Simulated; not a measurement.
# Hg2S2O8, PBEsol with spin-orbit coupling: a self-consistent calculation at fixed positions

Program: an electronic-structure code (development build), plane waves with its own PAW datasets. The cell is a known structure type with other elements put in, at an estimated volume. It was generated, and needn't be a real material.

## Input

Lengths are in Å, energies in eV and positions fractional. Keys for the starting density, mixing and convergence are left out.

```yaml
crystal:
  lattice:
    - [2.741048, 4.175046, 0.0]
    - [2.741048, -4.175046, 0.0]
    - [0.0, 0.0, -6.88277]
  atoms:
    - { symbol: Hg, position: [0.0, 0.0, 0.0] }
    - { symbol: Hg, position: [0.0, 0.0, 0.5] }
    - { symbol: S, position: [0.37, 0.63, 0.75] }
    - { symbol: S, position: [0.63, 0.37, 0.25] }
    - { symbol: O, position: [0.25, 0.75, 0.94] }
    - { symbol: O, position: [0.75, 0.25, 0.44] }
    - { symbol: O, position: [0.75, 0.25, 0.06] }
    - { symbol: O, position: [0.25, 0.75, 0.56] }
    - { symbol: O, position: [0.72, 0.78, 0.75] }
    - { symbol: O, position: [0.28, 0.22, 0.25] }
    - { symbol: O, position: [0.78, 0.72, 0.25] }
    - { symbol: O, position: [0.22, 0.28, 0.75] }
kpoints:
  mp_grid: { grid: [4, 4, 3], shift: [0.0, 0.0, 0.0] }
magnetization:
  noncollinear: true
  spin_orbit: true
scf:
  occupations: { method: gaussian, width: 0.1168 }
hamiltonian:
  pseudopotentials: { kind: paw_fr }
  xc: pbesol
basis:
  ecutwfc: 420
```

## Result

- Free energy: -33660.2833 eV per cell, -2805.0236 eV per atom (its zero depends on the PAW datasets)
- Energy extrapolated to zero smearing: -33660.2818 eV per cell
- Valence electrons: 100
- k-points at the start of the run: 14
- Spin: spinor wavefunctions, with every site's spin moment under 0.01 μB

Electrons near each atom are the smooth valence density's integral over a sphere (radii in Å: Hg 1.40, S 1.32, O 0.95). The spheres may overlap, only waves up to 11 Å⁻¹ are summed, and the values aren't ionic charges.

| Atom | Electrons |
|---|---|
| Hg 1 | 18.73 |
| Hg 2 | 18.73 |
| S 3 | 7.66 |
| S 4 | 7.66 |
| O 5 | 5.70 |
| O 6 | 5.70 |
| O 7 | 5.70 |
| O 8 | 5.70 |
| O 9 | 5.76 |
| O 10 | 5.76 |
| O 11 | 5.76 |
| O 12 | 5.76 |

Long-wave Fourier components of the smooth valence density, as the integral over the cell of the density times exp(-iG·r), in electrons:

| h k l | d, Å | Re | Im |
|---|---|---|---|
| 0 1 0 | 4.583 | 26.6 | 0.00 |
| 1 0 0 | 4.583 | 26.6 | 0.00 |
| 1 -1 0 | 4.175 | 28.3 | 0.00 |
| 0 1 1 | 3.814 | -11.9 | 0.00 |
| 0 1 -1 | 3.814 | 11.9 | 0.00 |
| 1 0 1 | 3.814 | 11.9 | 0.00 |
| 1 0 -1 | 3.814 | -11.9 | 0.00 |
| 1 -1 1 | 3.570 | -12.8 | 0.00 |
| 1 -1 -1 | 3.570 | 12.8 | 0.00 |
| 0 0 2 | 3.441 | 17.0 | 0.00 |
| 0 1 2 | 2.752 | 25.7 | 0.00 |
| 0 1 -2 | 2.752 | 25.7 | 0.00 |
| 1 0 2 | 2.752 | 25.7 | 0.00 |
| 1 0 -2 | 2.752 | 25.7 | 0.00 |

This state isn't known to be the ground state.
